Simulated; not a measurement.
# Ru6Zn8Na2, r2SCAN: a self-consistent calculation at fixed positions

Program: an electronic-structure code (development build), plane waves with its own PAW datasets. The cell is disordered. It was generated, and needn't be a real material.

## Input

Lengths are in Å, energies in eV and positions fractional. Keys for the starting density, mixing and convergence are left out.

```yaml
crystal:
  lattice:
    - [5.457518, 0.310451, 0.228793]
    - [0.416147, 6.765027, -0.022693]
    - [0.467846, 0.802396, 8.059629]
  atoms:
    - { symbol: Ru, position: [0.036772, 0.590719, 0.952387] }
    - { symbol: Ru, position: [0.622968, 0.300304, 0.734413] }
    - { symbol: Ru, position: [0.211271, 0.314077, 0.555662] }
    - { symbol: Ru, position: [0.920395, 0.01466, 0.284095] }
    - { symbol: Ru, position: [0.984432, 0.691761, 0.610134] }
    - { symbol: Ru, position: [0.725488, 0.998473, 0.984732] }
    - { symbol: Zn, position: [0.589174, 0.349875, 0.285713] }
    - { symbol: Zn, position: [0.093792, 0.999661, 0.74877] }
    - { symbol: Zn, position: [0.299186, 0.660041, 0.218808] }
    - { symbol: Zn, position: [0.384553, 0.304607, 0.034675] }
    - { symbol: Zn, position: [0.247799, 0.968695, 0.027554] }
    - { symbol: Zn, position: [0.507081, 0.596105, 0.49705] }
    - { symbol: Zn, position: [0.747773, 0.686195, 0.220312] }
    - { symbol: Zn, position: [0.041214, 0.37975, 0.260034] }
    - { symbol: Na, position: [0.511516, 0.715031, 0.811291] }
    - { symbol: Na, position: [0.412717, 0.98287, 0.367728] }
kpoints:
  mp_grid: { grid: [4, 3, 3], shift: [0.0, 0.5, 0.5] }
magnetization:
  spin_polarized: false
scf:
  occupations: { method: fermi_dirac }
  lower_state_search: "off"
hamiltonian:
  pseudopotentials: { kind: paw }
  xc: r2scan
basis:
  ecutwfc: 500
```

## Result

- Free energy: -64914.3312 eV per cell, -4057.1457 eV per atom (its zero depends on the PAW datasets)
- Energy extrapolated to zero smearing: -64914.0334 eV per cell
- Valence electrons: 210
- k-points at the start of the run: 19
- Spin: not polarised

Electrons near each atom are the smooth valence density's integral over a sphere (radii in Å: Ru 1.40, Zn 1.40, Na 1.40). The spheres may overlap, only waves up to 11 Å⁻¹ are summed, and the values aren't ionic charges.

| Atom | Electrons |
|---|---|
| Ru 1 | 14.81 |
| Ru 2 | 14.72 |
| Ru 3 | 14.85 |
| Ru 4 | 14.90 |
| Ru 5 | 14.69 |
| Ru 6 | 14.91 |
| Zn 7 | 11.43 |
| Zn 8 | 11.26 |
| Zn 9 | 11.40 |
| Zn 10 | 11.40 |
| Zn 11 | 11.41 |
| Zn 12 | 11.35 |
| Zn 13 | 11.51 |
| Zn 14 | 11.50 |
| Na 15 | 8.46 |
| Na 16 | 8.49 |

Long-wave Fourier components of the smooth valence density, as its integral over the cell times exp(-iG·r), in electrons:

| h k l | d, Å | Re | Im |
|---|---|---|---|
| 0 0 1 | 8.037 | 8.33 | -15.6 |
| 0 1 0 | 6.705 | -7.86 | 3.12 |
| 1 0 0 | 5.409 | 3.71 | -8.71 |
| 0 1 1 | 5.386 | 18.2 | 6.34 |
| 0 1 -1 | 4.940 | 17.7 | 3.74 |
| 1 0 1 | 4.697 | 3.14 | 5.53 |
| 1 1 0 | 4.452 | 4.64 | 18.7 |
| 1 0 -1 | 4.304 | -1.53 | 0.77 |
| 1 1 1 | 4.140 | -9.98 | 16.0 |
| 0 0 2 | 4.019 | -14.0 | -4.23 |
| 1 -1 0 | 4.003 | 14.7 | -8.60 |
| 1 1 -1 | 3.688 | 0.99 | 9.78 |
| 1 -1 1 | 3.608 | 2.00 | -3.75 |
| 0 1 2 | 3.588 | 1.01 | 14.9 |

This state isn't known to be the ground state.
